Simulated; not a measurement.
# Ba2BeOsO6, r2SCAN +U: a self-consistent calculation at fixed positions

Program: an electronic-structure code (development build), plane waves with its own PAW datasets. The cell is a slab in vacuum. It was generated, and needn't be a real material.

## Input

Lengths are in Å, energies in eV and positions fractional. Keys for the starting density, mixing and convergence are left out.

```yaml
crystal:
  lattice:
    - [5.694695, 0.0, 0.0]
    - [0.032588, -5.761357, 0.0]
    - [0.0, 0.0, 14.373387]
  atoms:
    - { symbol: Ba, position: [0.888125, 0.619074, 0.07624] }
    - { symbol: Ba, position: [0.372466, 0.116396, 0.074132] }
    - { symbol: Be, position: [0.884345, 0.113061, 0.218719] }
    - { symbol: Os, position: [0.371398, 0.622518, 0.212086] }
    - { symbol: O, position: [0.873316, 0.113357, 0.058713] }
    - { symbol: O, position: [0.130701, 0.866166, 0.21643] }
    - { symbol: O, position: [0.384019, 0.606372, 0.085245] }
    - { symbol: O, position: [0.612355, 0.392425, 0.215783] }
    - { symbol: O, position: [0.629654, 0.848774, 0.215529] }
    - { symbol: O, position: [0.161982, 0.37636, 0.220698] }
kpoints:
  mp_grid: { grid: [3, 3, 1], shift: [0.5, 0.5, 0.0] }
magnetization:
  spin_polarized: true
scf:
  occupations: { method: fermi_dirac }
hamiltonian:
  pseudopotentials: { kind: paw }
  xc: r2scan
  hubbard:
    projectors: all-electron-ortho-atomic
    sites: [{ species: Os, l: d, u: 2.47, j: 0.83 }]
total_charge: -2
basis:
  ecutwfc: 500
```

## Result

- Free energy: -26827.0917 eV per cell, -2682.7092 eV per atom (its zero depends on the PAW datasets)
- Energy extrapolated to zero smearing: -26827.0672 eV per cell
- Valence electrons: 76
- k-points at the start of the run: 5
- Spin: collinear
- Total spin moment of the cell: about 3.1 μB

Electrons near each atom are the smooth valence density's integral over a sphere (radii in Å: Ba 1.40, Be 1.31, Os 1.40, O 0.95). The spheres may overlap, only waves up to 11 Å⁻¹ are summed, and the values aren't ionic charges. The spin moments are the program's own, from other spheres that don't overlap.

| Atom | Electrons | Spin moment, μB |
|---|---|---|
| Ba 1 | 7.38 | 0.01 |
| Ba 2 | 7.37 | 0.01 |
| Be 3 | 1.22 | 0.00 |
| Os 4 | 15.72 | 1.11 |
| O 5 | 5.54 | 0.04 |
| O 6 | 5.69 | 0.18 |
| O 7 | 5.77 | 0.10 |
| O 8 | 5.69 | 0.18 |
| O 9 | 5.67 | 0.17 |
| O 10 | 5.72 | 0.20 |

Eigenvalues of the Hubbard occupation matrices (spin up; spin down):

- Os 4 5d: 0.43 0.44 0.96 0.98 0.98; 0.38 0.38 0.39 0.42 0.44

Long-wave Fourier components of the smooth valence density, as its integral over the cell times exp(-iG·r), in electrons:

| h k l | d, Å | Re | Im |
|---|---|---|---|
| 0 0 1 | 14.373 | 36.5 | -54.2 |
| 0 0 2 | 7.187 | -19.2 | -38.6 |
| 0 1 0 | 5.761 | -9.88 | 9.52 |
| 1 0 0 | 5.695 | -9.24 | -9.92 |
| 0 1 1 | 5.348 | 8.02 | 12.0 |
| 0 1 -1 | 5.348 | -11.5 | -8.37 |
| 1 0 1 | 5.294 | -11.7 | 7.67 |
| 1 0 -1 | 5.294 | 8.28 | -11.4 |
| 0 0 3 | 4.791 | -17.1 | 5.16 |
| 0 1 2 | 4.495 | 14.5 | -4.18 |
| 0 1 -2 | 4.495 | 4.58 | -14.0 |
| 1 0 2 | 4.463 | 4.30 | 13.9 |
| 1 0 -2 | 4.463 | 13.6 | 4.34 |
| 1 1 0 | 4.062 | 12.0 | 1.58 |

This state isn't known to be the ground state.
